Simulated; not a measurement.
# Se4Y4F4, PBE: a self-consistent calculation at fixed positions

Program: an electronic-structure code (development build), plane waves with its own PAW datasets. The cell is strained, with displaced atoms. It was generated, and needn't be a real material.

## Input

Lengths are in Å, energies in eV and positions fractional. Keys for the starting density, mixing and convergence are left out.

```yaml
crystal:
  lattice:
    - [10.013718, -0.298617, -0.043001]
    - [-0.190221, 6.210683, -0.078647]
    - [-0.0177, -0.050821, 4.001893]
  atoms:
    - { symbol: Se, position: [0.431329, 0.23246, 0.267361] }
    - { symbol: Se, position: [0.589108, 0.779489, 0.724443] }
    - { symbol: Se, position: [0.918165, 0.291155, 0.229452] }
    - { symbol: Se, position: [0.081026, 0.727657, 0.71845] }
    - { symbol: "Y", position: [0.181125, 0.035624, 0.220521] }
    - { symbol: "Y", position: [0.832017, 0.958596, 0.754147] }
    - { symbol: "Y", position: [0.665444, 0.464031, 0.321905] }
    - { symbol: "Y", position: [0.337247, 0.531232, 0.78737] }
    - { symbol: F, position: [0.465717, 0.084914, 0.797733] }
    - { symbol: F, position: [0.52533, 0.889819, 0.234754] }
    - { symbol: F, position: [0.966023, 0.388487, 0.687087] }
    - { symbol: F, position: [0.023626, 0.59363, 0.243593] }
kpoints:
  mp_grid: { grid: [2, 3, 5], shift: [0.0, 0.0, 0.0] }
magnetization:
  spin_polarized: false
scf:
  occupations: { method: fermi_dirac }
  lower_state_search: "off"
hamiltonian:
  pseudopotentials: { kind: paw }
  xc: pbe
basis:
  ecutwfc: 420
```

## Result

- Free energy: -40504.1036 eV per cell, -3375.3420 eV per atom (its zero depends on the PAW datasets)
- Energy extrapolated to zero smearing: -40503.9952 eV per cell
- Valence electrons: 136
- k-points at the start of the run: 16
- Spin: not polarised

Electrons near each atom are the smooth valence density's integral over a sphere (radii in Å: Se 1.40, Y 1.40, F 0.96). The spheres may overlap, only waves up to 11 Å⁻¹ are summed, and the values aren't ionic charges.

| Atom | Electrons |
|---|---|
| Se 1 | 15.19 |
| Se 2 | 15.18 |
| Se 3 | 15.22 |
| Se 4 | 15.11 |
| Y 5 | 8.82 |
| Y 6 | 8.87 |
| Y 7 | 8.93 |
| Y 8 | 8.79 |
| F 9 | 6.69 |
| F 10 | 6.68 |
| F 11 | 6.72 |
| F 12 | 6.73 |

Long-wave Fourier components of the smooth valence density, as its integral over the cell times exp(-iG·r), in electrons:

| h k l | d, Å | Re | Im |
|---|---|---|---|
| 1 0 0 | 9.999 | -1.40 | 1.60 |
| 0 1 0 | 6.201 | -1.31 | 0.54 |
| 1 -1 0 | 5.419 | -13.0 | -1.51 |
| 1 1 0 | 5.132 | -13.6 | -0.77 |
| 2 0 0 | 5.000 | 36.4 | 0.39 |
| 2 -1 0 | 4.013 | -44.4 | 0.19 |
| 0 0 1 | 4.001 | -3.95 | -0.28 |
| 2 1 0 | 3.782 | 39.6 | -3.23 |
| 1 0 -1 | 3.727 | -0.28 | -4.72 |
| 1 0 1 | 3.702 | -1.36 | -3.16 |
| 0 1 -1 | 3.402 | 43.0 | -5.58 |
| 3 0 0 | 3.333 | -0.91 | 1.43 |
| 0 1 1 | 3.323 | -32.1 | 0.22 |
| 1 -1 1 | 3.245 | -19.9 | 6.24 |

This state isn't known to be the ground state.
